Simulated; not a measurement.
# Sr2CuO2Cl2, PBE: a self-consistent calculation at fixed positions

Program: an electronic-structure code (development build), plane waves with its own PAW datasets. The cell is strained, with displaced atoms. It was generated, and needn't be a real material.

## Input

Lengths are in Å, energies in eV and positions fractional. Keys for the starting density, mixing and convergence are left out.

```yaml
crystal:
  lattice:
    - [0.001406, 3.91599, 0.002048]
    - [3.92019, 0.001406, 0.001656]
    - [1.957544, 1.954675, -7.703929]
  atoms:
    - { symbol: Sr, position: [0.421994, 0.391399, 0.212528] }
    - { symbol: Sr, position: [0.66011, 0.635328, 0.792833] }
    - { symbol: Cu, position: [0.969781, 0.973125, 0.99108] }
    - { symbol: O, position: [0.53531, 0.99962, 0.984822] }
    - { symbol: O, position: [0.012835, 0.469259, 0.99239] }
    - { symbol: Cl, position: [0.174018, 0.215946, 0.623468] }
    - { symbol: Cl, position: [0.80944, 0.769987, 0.362246] }
kpoints:
  mp_grid: { grid: [5, 5, 3], shift: [0.0, 0.0, 0.0] }
magnetization:
  spin_polarized: false
scf:
  occupations: { method: fermi_dirac, width: 0.123 }
hamiltonian:
  pseudopotentials: { kind: paw }
  xc: pbe
basis:
  ecutwfc: 420
```

## Result

- Free energy: -17015.9201 eV per cell, -2430.8457 eV per atom (its zero depends on the PAW datasets)
- Energy extrapolated to zero smearing: -17015.8964 eV per cell
- Valence electrons: 65
- k-points at the start of the run: 38
- Spin: not polarised

Electrons near each atom are the smooth valence density's integral over a sphere (radii in Å: Sr 1.40, Cu 1.40, O 0.95, Cl 1.28). The spheres may overlap, only waves up to 11 Å⁻¹ are summed, and the values aren't ionic charges.

| Atom | Electrons |
|---|---|
| Sr 1 | 8.11 |
| Sr 2 | 8.21 |
| Cu 3 | 19.45 |
| O 4 | 5.77 |
| O 5 | 5.69 |
| Cl 6 | 6.27 |
| Cl 7 | 6.28 |

Long-wave Fourier components of the smooth valence density, as the integral over the cell of the density times exp(-iG·r), in electrons:

| h k l | d, Å | Re | Im |
|---|---|---|---|
| 0 0 1 | 7.706 | 25.3 | 1.42 |
| 0 0 2 | 3.853 | 14.8 | 3.52 |
| 0 1 0 | 3.800 | 8.72 | 2.49 |
| 0 1 1 | 3.798 | 11.1 | 4.34 |
| 1 0 0 | 3.796 | 11.1 | 6.16 |
| 1 0 1 | 3.794 | 9.31 | 7.39 |
| 0 1 -1 | 3.118 | 13.1 | 0.26 |
| 1 0 -1 | 3.116 | 12.1 | 1.69 |
| 0 1 2 | 3.115 | 9.65 | 2.28 |
| 1 0 2 | 3.113 | 9.93 | 2.67 |
| 1 1 1 | 2.772 | 18.1 | 3.48 |
| 1 -1 0 | 2.769 | 20.0 | 1.01 |
| 1 1 0 | 2.609 | 0.39 | 4.60 |
| 1 1 2 | 2.607 | 4.34 | 3.68 |

This state isn't known to be the ground state.
